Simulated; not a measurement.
# ZrNiSb, a composed functional: a self-consistent calculation at fixed positions

Program: an electronic-structure code (development build), plane waves with its own PAW datasets. The cell is a known structure type with other elements put in, at an estimated volume. It was generated, and needn't be a real material.

## Input

Lengths are in Å, energies in eV and positions fractional. Keys for the starting density, mixing and convergence are left out.

```yaml
crystal:
  lattice:
    - [0.0, 2.986881, 2.986881]
    - [2.986881, 0.0, 2.986881]
    - [2.986881, 2.986881, 0.0]
  atoms:
    - { symbol: Zr, position: [0.5, 0.5, 0.5] }
    - { symbol: Ni, position: [0.25, 0.25, 0.25] }
    - { symbol: Sb, position: [0.0, 0.0, 0.0] }
kpoints:
  mp_grid: { grid: [5, 5, 5], shift: [0.0, 0.0, 0.0] }
magnetization:
  spin_polarized: false
scf:
  occupations: { method: gaussian, width: 0.2191 }
  lower_state_search: "off"
hamiltonian:
  pseudopotentials: { kind: paw }
  xc: { exchange: pbe, correlation: lda }
basis:
  ecutwfc: 420
```

## Result

- Free energy: -16642.2414 eV per cell, -5547.4138 eV per atom (its zero depends on the PAW datasets)
- Energy extrapolated to zero smearing: -16642.2194 eV per cell
- Valence electrons: 45
- k-points at the start of the run: 10
- Spin: not polarised

Electrons near each atom are the smooth valence density's integral over a sphere (radii in Å: Zr 1.40, Ni 1.38, Sb 1.40). The spheres may overlap, only waves up to 11 Å⁻¹ are summed, and the values aren't ionic charges.

| Atom | Electrons |
|---|---|
| Zr 1 | 10.30 |
| Ni 2 | 18.29 |
| Sb 3 | 13.54 |

Long-wave Fourier components of the smooth valence density, as the integral over the cell of the density times exp(-iG·r), in electrons:

| h k l | d, Å | Re | Im |
|---|---|---|---|
| 0 0 1 | 3.449 | 3.02 | -14.6 |
| 0 1 0 | 3.449 | 3.02 | -14.6 |
| 1 0 0 | 3.449 | 3.02 | -14.6 |
| 1 1 1 | 3.449 | 3.02 | 14.6 |
| 0 1 1 | 2.987 | 1.13 | 0.00 |
| 1 0 1 | 2.987 | 1.13 | 0.00 |
| 1 1 0 | 2.987 | 1.13 | 0.00 |
| 0 1 -1 | 2.112 | 20.7 | 0.00 |
| 1 0 -1 | 2.112 | 20.7 | 0.00 |
| 1 1 2 | 2.112 | 20.7 | 0.00 |
| 1 2 1 | 2.112 | 20.7 | 0.00 |
| 1 -1 0 | 2.112 | 20.7 | 0.00 |
| 2 1 1 | 2.112 | 20.7 | 0.00 |
| 0 1 2 | 1.801 | 2.59 | 9.47 |

This state isn't known to be the ground state. Spin polarisation was switched off, and a magnetic state may lie much lower.
